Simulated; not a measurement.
# Pd3YbB, a composed functional: a self-consistent calculation at fixed positions

Program: an electronic-structure code (development build), plane waves with its own PAW datasets. The cell is disordered. It was generated, and needn't be a real material.

## Input

Lengths are in Å, energies in eV and positions fractional. Keys for the starting density, mixing and convergence are left out.

```yaml
crystal:
  lattice:
    - [3.877301, -0.677202, 0.02249]
    - [-0.249486, 4.593588, -1.020333]
    - [-0.269755, -0.008176, 4.01708]
  atoms:
    - { symbol: Pd, position: [0.942695, 0.881135, 0.059293] }
    - { symbol: Pd, position: [0.433058, 0.680219, 0.313611] }
    - { symbol: Pd, position: [0.532592, 0.18402, 0.231494] }
    - { symbol: Yb, position: [0.090953, 0.345039, 0.709518] }
    - { symbol: B, position: [0.012257, 0.807741, 0.545763] }
kpoints:
  mp_grid: { grid: [5, 4, 5], shift: [0.5, 0.0, 0.0] }
magnetization:
  spin_polarized: false
scf:
  occupations: { method: cold, width: 0.0942 }
  lower_state_search: "off"
hamiltonian:
  pseudopotentials: { kind: paw }
  xc: { exchange: { rpbe: 0.79, pbe: 0.21 }, correlation: pbe }
basis:
  ecutwfc: 420
```

## Result

- Free energy: -34896.2294 eV per cell, -6979.2459 eV per atom (its zero depends on the PAW datasets)
- Energy extrapolated to zero smearing: -34896.2443 eV per cell
- Valence electrons: 81
- k-points at the start of the run: 51
- Spin: not polarised

Electrons near each atom are the smooth valence density's integral over a sphere (radii in Å: Pd 1.40, Yb 1.40, B 1.15). The spheres may overlap, only waves up to 11 Å⁻¹ are summed, and the values aren't ionic charges.

| Atom | Electrons |
|---|---|
| Pd 1 | 18.05 |
| Pd 2 | 17.95 |
| Pd 3 | 17.84 |
| Yb 4 | 22.42 |
| B 5 | 3.07 |

Long-wave Fourier components of the smooth valence density, as its integral over the cell times exp(-iG·r), in electrons:

| h k l | d, Å | Re | Im |
|---|---|---|---|
| 0 1 0 | 4.468 | 0.05 | -4.61 |
| 0 0 1 | 3.907 | 2.50 | -12.7 |
| 1 0 0 | 3.814 | 4.46 | -8.25 |
| 0 1 -1 | 3.356 | -2.43 | 17.2 |
| 1 -1 0 | 3.321 | 4.52 | 13.5 |
| 1 0 -1 | 2.897 | 0.02 | -22.1 |
| 0 1 1 | 2.650 | 24.6 | -6.95 |
| 1 -1 1 | 2.631 | -6.62 | -9.41 |
| 1 1 0 | 2.608 | -3.10 | 7.63 |
| 1 0 1 | 2.587 | 14.5 | 34.7 |
| 1 -1 -1 | 2.441 | 21.2 | -12.7 |
| 1 1 -1 | 2.421 | -7.97 | 30.7 |
| 0 2 0 | 2.234 | -16.0 | 8.31 |
| 0 2 -1 | 2.171 | 24.3 | 0.50 |

This state isn't known to be the ground state.
